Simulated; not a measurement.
# Te2Sn2, a composed functional: a self-consistent calculation at fixed positions

Program: an electronic-structure code (development build), plane waves with its own PAW datasets. The cell is strained, with displaced atoms. It was generated, and needn't be a real material.

## Input

Lengths are in Å, energies in eV and positions fractional. Keys for the starting density, mixing and convergence are left out.

```yaml
crystal:
  lattice:
    - [-6.434203, 3.048028, 3.223523]
    - [3.173549, -0.008497, 3.144914]
    - [3.19446, 3.032153, -0.029408]
  atoms:
    - { symbol: Te, position: [0.272937, 0.775257, 0.719317] }
    - { symbol: Te, position: [0.742533, 0.255128, 0.15299] }
    - { symbol: Sn, position: [0.996942, 0.925526, 0.984253] }
    - { symbol: Sn, position: [0.468658, 0.542186, 0.479129] }
kpoints:
  mp_grid: { grid: [2, 3, 3], shift: [0, 0, 0] }
magnetization:
  spin_polarized: false
scf:
  occupations: { method: fermi_dirac }
hamiltonian:
  pseudopotentials: { kind: paw }
  xc: { preset: r2scan0, exx: 0.266 }
basis:
  ecutwfc: 500
```

## Result

The hybrid ran on the mesh above. Its free energy and density were then corrected to a 3×5×5 mesh, by adding the change that an r2SCAN run showed between the two meshes.

- Free energy: -26067.0548 eV per cell, -6516.7637 eV per atom (its zero depends on the PAW datasets)
- Valence electrons: 60
- k-points at the start of the run: 10
- Spin: not polarised

Electrons near each atom are the smooth valence density's integral over a sphere (radii in Å: Te 1.40, Sn 1.40). The spheres may overlap, only waves up to 11 Å⁻¹ are summed, and the values aren't ionic charges.

| Atom | Electrons |
|---|---|
| Te 1 | 14.20 |
| Te 2 | 14.13 |
| Sn 3 | 12.03 |
| Sn 4 | 12.16 |

Long-wave Fourier components of the smooth valence density, as its integral over the cell times exp(-iG·r), in electrons:

| h k l | d, Å | Re | Im |
|---|---|---|---|
| 1 0 0 | 7.284 | -2.51 | -2.01 |
| 1 -1 -1 | 3.815 | -4.57 | -6.71 |
| 0 1 0 | 3.799 | 0.70 | 6.66 |
| 0 0 1 | 3.698 | 4.21 | 1.49 |
| 2 0 0 | 3.642 | -3.33 | 6.02 |
| 1 0 -1 | 3.636 | -0.84 | 9.23 |
| 1 -1 0 | 3.606 | -4.93 | -0.88 |
| 0 1 1 | 3.593 | -2.83 | -2.52 |
| 2 -1 -1 | 3.200 | 33.0 | -7.82 |
| 1 1 0 | 3.172 | 35.3 | 0.52 |
| 1 0 1 | 3.038 | 32.9 | 9.90 |
| 2 0 -1 | 2.938 | -0.05 | -2.41 |
| 2 -1 0 | 2.861 | 3.20 | -8.01 |
| 1 1 1 | 2.841 | 4.89 | 5.41 |

This state isn't known to be the ground state.
